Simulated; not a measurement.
# PbTiO3, r2SCAN: a self-consistent calculation at fixed positions

Program: an electronic-structure code (development build), plane waves with its own PAW datasets. The cell is a slab in vacuum. It was generated, and needn't be a real material.

## Input

Lengths are in Å, energies in eV and positions fractional. Keys for the starting density, mixing and convergence are left out.

```yaml
crystal:
  lattice:
    - [3.82903, 0.0, 0.0]
    - [-0.018438, 3.842846, 0.0]
    - [0.0, 0.0, 18.96257093]
  atoms:
    - { symbol: Pb, position: [0.003428, 0.012589, 0.55160519] }
    - { symbol: Ti, position: [0.491423, 0.495227, 0.4512505] }
    - { symbol: O, position: [0.506438, 0.991931, 0.44825146] }
    - { symbol: O, position: [0.994094, 0.501854, 0.45224696] }
    - { symbol: O, position: [0.509524, 0.514478, 0.55174855] }
kpoints:
  mp_grid: { grid: [5, 5, 1], shift: [0.5, 0.5, 0.0] }
magnetization:
  spin_polarized: false
scf:
  occupations: { method: gaussian, width: 0.0178 }
  lower_state_search: "off"
hamiltonian:
  pseudopotentials: { kind: paw }
  xc: r2scan
efield:
  axis: 3
  dipole_correction: true
basis:
  ecutwfc: 500
```

## Result

- Free energy: -16134.1879 eV per cell, -3226.8376 eV per atom (its zero depends on the PAW datasets)
- Energy extrapolated to zero smearing: -16134.1879 eV per cell
- Valence electrons: 44
- k-points at the start of the run: 13
- Spin: not polarised

Electrons near each atom are the smooth valence density's integral over a sphere (radii in Å: Pb 1.40, Ti 1.40, O 0.95). The spheres may overlap, only waves up to 11 Å⁻¹ are summed, and the values aren't ionic charges.

| Atom | Electrons |
|---|---|
| Pb 1 | 11.74 |
| Ti 2 | 11.96 |
| O 3 | 5.74 |
| O 4 | 5.75 |
| O 5 | 5.63 |

Long-wave Fourier components of the smooth valence density, as its integral over the cell times exp(-iG·r), in electrons:

| h k l | d, Å | Re | Im |
|---|---|---|---|
| 0 0 1 | 18.963 | -41.3 | -0.97 |
| 0 0 2 | 9.481 | 33.7 | 1.97 |
| 0 0 3 | 6.321 | -22.9 | -2.96 |
| 0 0 4 | 4.741 | 10.9 | 3.84 |
| 0 1 0 | 3.843 | -4.31 | -0.18 |
| 1 0 0 | 3.829 | -4.28 | 0.05 |
| 0 0 5 | 3.792 | 0.43 | -4.42 |
| 0 1 1 | 3.766 | 4.29 | 3.66 |
| 0 1 -1 | 3.766 | 4.08 | -3.33 |
| 1 0 1 | 3.753 | 4.04 | 3.69 |
| 1 0 -1 | 3.753 | 4.13 | -3.79 |
| 0 1 2 | 3.561 | -3.99 | -6.58 |
| 0 1 -2 | 3.561 | -3.61 | 6.32 |
| 1 0 2 | 3.550 | -3.40 | -6.81 |

This state isn't known to be the ground state.
